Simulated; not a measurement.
# NdO3VH3LiEu, PBEsol: a self-consistent calculation at fixed positions

Program: an electronic-structure code (development build), plane waves with its own PAW datasets. The cell is a stack of two films. It was generated, and needn't be a real material.

## Input

Lengths are in Å, energies in eV and positions fractional. Keys for the starting density, mixing and convergence are left out.

```yaml
crystal:
  lattice:
    - [3.978396, 0.150997, -0.012063]
    - [-0.150997, -3.79128, 0.060691]
    - [-0.024487, -0.123197, 7.658492]
  atoms:
    - { symbol: Nd, position: [0.455751, 0.179455, 0.119012] }
    - { symbol: O, position: [0.947017, 0.177751, 0.37844] }
    - { symbol: O, position: [0.460559, 0.69221, 0.380931] }
    - { symbol: O, position: [0.975093, 0.693365, 0.121581] }
    - { symbol: V, position: [0.955503, 0.659937, 0.388781] }
    - { symbol: H, position: [0.445248, 0.165064, 0.643115] }
    - { symbol: H, position: [0.917004, 0.169139, 0.88255] }
    - { symbol: H, position: [0.924321, 0.687127, 0.648576] }
    - { symbol: Li, position: [0.907048, 0.174273, 0.636355] }
    - { symbol: Eu, position: [0.442368, 0.658795, 0.877225] }
kpoints:
  mp_grid: { grid: [5, 5, 3], shift: [0.5, 0.0, 0.5] }
magnetization:
  spin_polarized: false
scf:
  occupations: { method: gaussian, width: 0.0137 }
  lower_state_search: "off"
hamiltonian:
  pseudopotentials: { kind: paw }
  xc: pbesol
basis:
  ecutwfc: 420
```

## Result

- Free energy: -20715.1906 eV per cell, -2071.5191 eV per atom (its zero depends on the PAW datasets)
- Energy extrapolated to zero smearing: -20715.1880 eV per cell
- Valence electrons: 68
- k-points at the start of the run: 38
- Spin: not polarised

Electrons near each atom are the smooth valence density's integral over a sphere (radii in Å: Nd 1.40, O 0.95, V 1.40, H 0.66, Li 1.40, Eu 1.40). The spheres may overlap, only waves up to 11 Å⁻¹ are summed, and the values aren't ionic charges.

| Atom | Electrons |
|---|---|
| Nd 1 | 11.73 |
| O 2 | 5.69 |
| O 3 | 5.58 |
| O 4 | 5.56 |
| V 5 | 12.97 |
| H 6 | 0.59 |
| H 7 | 0.59 |
| H 8 | 0.64 |
| Li 9 | 3.27 |
| Eu 10 | 15.01 |

Long-wave Fourier components of the smooth valence density, as its integral over the cell times exp(-iG·r), in electrons:

| h k l | d, Å | Re | Im |
|---|---|---|---|
| 0 0 1 | 7.655 | 4.29 | -13.0 |
| 1 0 0 | 3.969 | -2.95 | -1.04 |
| 0 0 2 | 3.828 | 3.09 | 14.6 |
| 0 1 0 | 3.781 | -7.61 | 12.3 |
| 1 0 -1 | 3.530 | -19.2 | 2.70 |
| 1 0 1 | 3.518 | -14.2 | -15.8 |
| 0 1 1 | 3.434 | -1.04 | -1.87 |
| 0 1 -1 | 3.348 | 0.84 | 0.56 |
| 1 -1 0 | 2.850 | -1.40 | 0.75 |
| 1 0 -2 | 2.761 | -0.32 | 0.47 |
| 1 0 2 | 2.749 | 0.67 | -0.66 |
| 0 1 2 | 2.734 | -17.0 | -8.69 |
| 1 -1 -1 | 2.695 | 13.4 | -4.19 |
| 0 1 -2 | 2.648 | 14.6 | 11.0 |

This state isn't known to be the ground state.
